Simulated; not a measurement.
# Ca2In4P4, Hartree-Fock: a self-consistent calculation at fixed positions

Program: an electronic-structure code (development build), plane waves with its own PAW datasets. The cell is strained, with displaced atoms. It was generated, and needn't be a real material.

## Input

Lengths are in Å, energies in eV and positions fractional. Keys for the starting density, mixing and convergence are left out.

```yaml
crystal:
  lattice:
    - [2.031096, 3.499628, 0.016025]
    - [-2.039543, 3.504505, 0.040543]
    - [-0.106122, 0.141357, 17.426895]
  atoms:
    - { symbol: Ca, position: [0.944861, 0.069101, 0.497557] }
    - { symbol: Ca, position: [0.055884, 0.999196, 0.006954] }
    - { symbol: In, position: [0.636923, 0.671049, 0.341741] }
    - { symbol: In, position: [0.385603, 0.365389, 0.824144] }
    - { symbol: In, position: [0.642391, 0.69318, 0.164898] }
    - { symbol: In, position: [0.33531, 0.342658, 0.672438] }
    - { symbol: P, position: [0.354821, 0.333005, 0.383454] }
    - { symbol: P, position: [0.599431, 0.688575, 0.901046] }
    - { symbol: P, position: [0.275951, 0.362048, 0.096788] }
    - { symbol: P, position: [0.712172, 0.615681, 0.601846] }
kpoints:
  mp_grid: { grid: [3, 3, 1], shift: [0, 0, 0] }
magnetization:
  spin_polarized: false
scf:
  occupations: { method: fermi_dirac }
hamiltonian:
  pseudopotentials: { kind: paw }
  xc: hf
basis:
  ecutwfc: 420
```

## Result

The hybrid ran on the mesh above. Its free energy and density were then corrected to a 5×5×1 mesh, by adding the change that a PBE run showed between the two meshes.

- Free energy: -28730.8318 eV per cell, -2873.0832 eV per atom (its zero depends on the PAW datasets)
- Valence electrons: 92
- k-points at the start of the run: 5
- Spin: not polarised

Electrons near each atom are the smooth valence density's integral over a sphere (radii in Å: Ca 1.40, In 1.40, P 1.39). The spheres may overlap, only waves up to 11 Å⁻¹ are summed, and the values aren't ionic charges.

| Atom | Electrons |
|---|---|
| Ca 1 | 8.35 |
| Ca 2 | 8.45 |
| In 3 | 11.61 |
| In 4 | 11.47 |
| In 5 | 11.38 |
| In 6 | 11.46 |
| P 7 | 4.88 |
| P 8 | 4.70 |
| P 9 | 4.76 |
| P 10 | 4.70 |

Long-wave Fourier components of the smooth valence density, as the integral over the cell of the density times exp(-iG·r), in electrons:

| h k l | d, Å | Re | Im |
|---|---|---|---|
| 0 0 1 | 17.424 | -0.21 | 0.13 |
| 0 0 2 | 8.712 | -1.69 | -0.18 |
| 0 0 3 | 5.808 | 1.37 | -5.86 |
| 0 0 4 | 4.356 | -14.5 | -1.32 |
| 0 1 0 | 3.523 | -11.5 | -0.76 |
| 1 0 0 | 3.516 | -14.8 | -0.47 |
| 1 1 0 | 3.502 | -3.60 | -2.26 |
| 0 0 5 | 3.485 | 1.82 | 2.36 |
| 0 1 1 | 3.465 | 21.4 | 0.30 |
| 1 0 -1 | 3.448 | -18.2 | -3.97 |
| 1 0 1 | 3.445 | 16.6 | -5.82 |
| 1 1 1 | 3.444 | -21.1 | 2.02 |
| 0 1 -1 | 3.440 | -18.8 | 7.15 |
| 1 1 -1 | 3.422 | 22.6 | -4.35 |

This state isn't known to be the ground state.
